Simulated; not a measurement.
# CdNiF3, HSE06: a self-consistent calculation at fixed positions

Program: an electronic-structure code (development build), plane waves with its own PAW datasets. The cell is a known structure type with other elements put in, at an estimated volume. It was generated, and needn't be a real material.

## Input

Lengths are in Å, energies in eV and positions fractional. Keys for the starting density, mixing and convergence are left out.

```yaml
crystal:
  lattice:
    - [3.84381267, 0.0, 0.0]
    - [0.0, 3.84381267, 0.0]
    - [0.0, 0.0, 3.84381267]
  atoms:
    - { symbol: Cd, position: [0.0, 0.0, 0.0] }
    - { symbol: Ni, position: [0.5, 0.5, 0.5], spin: 2.0 }
    - { symbol: F, position: [0.0, 0.0, 0.5] }
    - { symbol: F, position: [0.5, 0.0, 0.0] }
    - { symbol: F, position: [0.0, 0.5, 0.0] }
kpoints:
  mp_grid: { grid: [5, 5, 5], shift: [0, 0, 0] }
magnetization:
  spin_polarized: true
scf:
  occupations: { method: cold, width: 0.0571 }
hamiltonian:
  pseudopotentials: { kind: paw }
  xc: hse06
basis:
  ecutwfc: 420
```

## Result

- Free energy: -16515.7272 eV per cell, -3303.1454 eV per atom (its zero depends on the PAW datasets)
- Energy extrapolated to zero smearing: -16515.7272 eV per cell
- Valence electrons: 59
- k-points at the start of the run: 10
- Spin: collinear
- Total spin moment of the cell: about 1.0 μB

Electrons near each atom are the smooth valence density's integral over a sphere (radii in Å: Cd 1.40, Ni 1.38, F 0.96). The spheres may overlap, only waves up to 11 Å⁻¹ are summed, and the values aren't ionic charges. The spin moments are the program's own, from other spheres that don't overlap.

| Atom | Electrons | Spin moment, μB |
|---|---|---|
| Cd 1 | 20.22 | 0.00 |
| Ni 2 | 16.78 | 0.98 |
| F 3 | 6.90 | 0.00 |
| F 4 | 6.90 | 0.00 |
| F 5 | 6.90 | 0.00 |

Long-wave Fourier components of the smooth valence density, as its integral over the cell times exp(-iG·r), in electrons:

| h k l | d, Å | Re | Im |
|---|---|---|---|
| 0 0 1 | 3.844 | 6.66 | 0.00 |
| 0 1 0 | 3.844 | 6.66 | 0.00 |
| 1 0 0 | 3.844 | 6.66 | 0.00 |
| 0 1 1 | 2.718 | 20.4 | 0.00 |
| 0 1 -1 | 2.718 | 20.5 | 0.00 |
| 1 0 1 | 2.718 | 20.5 | 0.00 |
| 1 0 -1 | 2.718 | 20.4 | 0.00 |
| 1 1 0 | 2.718 | 20.4 | 0.00 |
| 1 -1 0 | 2.718 | 20.5 | 0.00 |
| 1 1 1 | 2.219 | -14.4 | 0.00 |
| 1 1 -1 | 2.219 | -14.4 | 0.00 |
| 1 -1 1 | 2.219 | -14.6 | 0.00 |
| 1 -1 -1 | 2.219 | -14.4 | 0.00 |
| 0 0 2 | 1.922 | 31.0 | 0.00 |

This state isn't known to be the ground state.
